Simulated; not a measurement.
# WCu2S4, PBE: a self-consistent calculation at fixed positions

Program: an electronic-structure code (development build), plane waves with its own PAW datasets. The cell matches entry 7117863 of the Crystallography Open Database, at 0.970 times its volume per atom.

## Input

Lengths are in Å, energies in eV and positions fractional. Keys for the starting density, mixing and convergence are left out.

```yaml
crystal:
  lattice:
    - [0.0, 5.389926, 0.0]
    - [5.389926, 0.0, 0.0]
    - [2.694963, 2.694963, -4.984088]
  atoms:
    - { symbol: W, position: [0.0, 0.0, 0.0] }
    - { symbol: Cu, position: [0.0, 0.5, 0.0] }
    - { symbol: Cu, position: [0.5, 0.0, 0.0] }
    - { symbol: S, position: [0.357, 0.357, 0.7622] }
    - { symbol: S, position: [0.643, 0.1192, 0.2378] }
    - { symbol: S, position: [0.8808, 0.8808, 0.7622] }
    - { symbol: S, position: [0.1192, 0.643, 0.2378] }
kpoints:
  mp_grid: { grid: [4, 4, 4], shift: [0.0, 0.0, 0.0] }
magnetization:
  spin_polarized: false
scf:
  occupations: { method: gaussian, width: 0.069 }
  lower_state_search: "off"
hamiltonian:
  pseudopotentials: { kind: paw }
  xc: pbe
basis:
  ecutwfc: 420
```

## Result

- Free energy: -27246.0944 eV per cell, -3892.2992 eV per atom (its zero depends on the PAW datasets)
- Energy extrapolated to zero smearing: -27246.0944 eV per cell
- Valence electrons: 76
- k-points at the start of the run: 13
- Spin: not polarised

Electrons near each atom are the smooth valence density's integral over a sphere (radii in Å: W 1.40, Cu 1.40, S 1.32). The spheres may overlap, only waves up to 11 Å⁻¹ are summed, and the values aren't ionic charges.

| Atom | Electrons |
|---|---|
| W 1 | 13.25 |
| Cu 2 | 19.07 |
| Cu 3 | 19.07 |
| S 4 | 5.62 |
| S 5 | 5.62 |
| S 6 | 5.62 |
| S 7 | 5.62 |

Long-wave Fourier components of the smooth valence density, as its integral over the cell times exp(-iG·r), in electrons:

| h k l | d, Å | Re | Im |
|---|---|---|---|
| 0 0 1 | 4.984 | 46.1 | 0.00 |
| 0 1 0 | 4.741 | 11.4 | 0.00 |
| 0 1 1 | 4.741 | 11.4 | 0.00 |
| 1 0 0 | 4.741 | 11.4 | 0.00 |
| 1 0 1 | 4.741 | 11.4 | 0.00 |
| 1 1 1 | 3.811 | -22.5 | 0.00 |
| 1 -1 0 | 3.811 | -22.5 | 0.00 |
| 1 1 0 | 3.027 | -21.8 | 10.5 |
| 1 1 2 | 3.027 | -21.8 | -10.5 |
| 1 -1 1 | 3.027 | -21.8 | 10.5 |
| 1 -1 -1 | 3.027 | -21.8 | -10.5 |
| 0 1 2 | 2.829 | 6.33 | 0.00 |
| 0 1 -1 | 2.829 | 6.33 | 0.00 |
| 1 0 2 | 2.829 | 6.33 | 0.00 |

This state isn't known to be the ground state.
